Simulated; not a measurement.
# Tm2, r2SCAN: a self-consistent calculation at fixed positions

Program: an electronic-structure code (development build), plane waves with its own PAW datasets. The cell is a known structure type with other elements put in, at an estimated volume. It was generated, and needn't be a real material.

## Input

Lengths are in Å, energies in eV and positions fractional. Keys for the starting density, mixing and convergence are left out.

```yaml
crystal:
  lattice:
    - [1.76332, 3.054159, 0.0]
    - [-1.76332, 3.054159, 0.0]
    - [0.0, 0.0, 5.547364]
  atoms:
    - { symbol: Tm, position: [0.33333, 0.33334, 0.25] }
    - { symbol: Tm, position: [0.66666, 0.66667, 0.75] }
kpoints:
  mp_grid: { grid: [6, 6, 3], shift: [0.0, 0.0, 0.5] }
magnetization:
  spin_polarized: false
scf:
  occupations: { method: fermi_dirac, width: 0.0793 }
  lower_state_search: standard
hamiltonian:
  pseudopotentials: { kind: paw }
  xc: r2scan
basis:
  ecutwfc: 500
```

## Result

- Free energy: -25843.7171 eV per cell, -12921.8585 eV per atom (its zero depends on the PAW datasets)
- Energy extrapolated to zero smearing: -25843.5104 eV per cell
- Valence electrons: 46
- k-points at the start of the run: 56 (the crystal's symmetry wasn't imposed)
- Spin: not polarised

Electrons near each atom are the smooth valence density's integral over a sphere (radii in Å: Tm 1.40). The spheres may overlap, only waves up to 11 Å⁻¹ are summed, and the values aren't ionic charges.

| Atom | Electrons |
|---|---|
| Tm 1 | 20.96 |
| Tm 2 | 20.96 |

Long-wave Fourier components of the smooth valence density, as its integral over the cell times exp(-iG·r), in electrons:

| h k l | d, Å | Re | Im |
|---|---|---|---|
| 0 1 0 | 3.054 | -15.8 | 0.00 |
| 1 0 0 | 3.054 | -15.8 | 0.00 |
| 1 1 0 | 3.054 | -15.8 | 0.00 |
| 0 0 2 | 2.774 | -30.0 | 0.00 |
| 0 1 1 | 2.675 | -25.5 | 0.00 |
| 0 1 -1 | 2.675 | 25.5 | 0.00 |
| 1 0 1 | 2.675 | -25.5 | 0.00 |
| 1 0 -1 | 2.675 | 25.5 | 0.00 |
| 1 1 1 | 2.675 | 25.5 | 0.00 |
| 1 1 -1 | 2.675 | -25.5 | 0.00 |
| 0 1 2 | 2.053 | 12.1 | 0.00 |
| 0 1 -2 | 2.053 | 12.1 | 0.00 |
| 1 0 2 | 2.053 | 12.1 | 0.00 |
| 1 0 -2 | 2.053 | 12.1 | 0.00 |

This state isn't known to be the ground state.
